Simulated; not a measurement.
# Nd2Co4, a composed functional: a self-consistent calculation at fixed positions

Program: an electronic-structure code (development build), plane waves with its own PAW datasets. The cell is a known structure type with other elements put in, then strained and with its atoms displaced. It was generated, and needn't be a real material.

## Input

Lengths are in Å, energies in eV and positions fractional. Keys for the starting density, mixing and convergence are left out.

```yaml
crystal:
  lattice:
    - [-0.026702, 3.719181, 3.675894]
    - [3.692189, 0.127138, 3.522054]
    - [3.903176, 3.776329, -0.083849]
  atoms:
    - { symbol: Nd, position: [0.001158, 0.988725, 0.011461] }
    - { symbol: Nd, position: [0.255553, 0.244651, 0.252883] }
    - { symbol: Co, position: [0.628744, 0.618271, 0.621248] }
    - { symbol: Co, position: [0.112419, 0.613273, 0.644874] }
    - { symbol: Co, position: [0.611952, 0.632692, 0.122643] }
    - { symbol: Co, position: [0.631133, 0.119753, 0.615284] }
kpoints:
  mp_grid: { grid: [4, 5, 4], shift: [0.5, 0.0, 0.0] }
magnetization:
  spin_polarized: false
scf:
  occupations: { method: fermi_dirac }
  lower_state_search: "off"
hamiltonian:
  pseudopotentials: { kind: paw }
  xc: { exchange: { b88: 0.18, slater: 0.82 }, correlation: lyp }
basis:
  ecutwfc: 420
```

## Result

- Free energy: -34445.6909 eV per cell, -5740.9485 eV per atom (its zero depends on the PAW datasets)
- Energy extrapolated to zero smearing: -34445.1578 eV per cell
- Valence electrons: 96
- k-points at the start of the run: 40
- Spin: not polarised

Electrons near each atom are the smooth valence density's integral over a sphere (radii in Å: Nd 1.40, Co 1.39). The spheres may overlap, only waves up to 11 Å⁻¹ are summed, and the values aren't ionic charges.

| Atom | Electrons |
|---|---|
| Nd 1 | 11.72 |
| Nd 2 | 11.70 |
| Co 3 | 16.59 |
| Co 4 | 16.58 |
| Co 5 | 16.59 |
| Co 6 | 16.63 |

Long-wave Fourier components of the smooth valence density, as its integral over the cell times exp(-iG·r), in electrons:

| h k l | d, Å | Re | Im |
|---|---|---|---|
| 0 0 1 | 4.413 | -10.7 | 11.0 |
| 1 0 0 | 4.330 | -10.9 | 11.8 |
| 1 1 1 | 4.287 | -10.1 | -12.2 |
| 0 1 0 | 4.096 | -11.3 | 11.6 |
| 0 1 1 | 3.801 | -0.64 | -0.15 |
| 1 0 1 | 3.680 | -0.40 | -0.31 |
| 1 1 0 | 3.635 | -1.32 | 0.39 |
| 1 0 -1 | 2.716 | 11.5 | -4.71 |
| 1 1 2 | 2.713 | 11.1 | -1.98 |
| 2 1 1 | 2.614 | 10.6 | -0.13 |
| 1 -1 0 | 2.580 | 10.3 | 0.74 |
| 0 1 -1 | 2.559 | 9.98 | 4.53 |
| 1 2 1 | 2.546 | 10.2 | -0.43 |
| 0 1 2 | 2.347 | 21.7 | 17.4 |

This state isn't known to be the ground state.
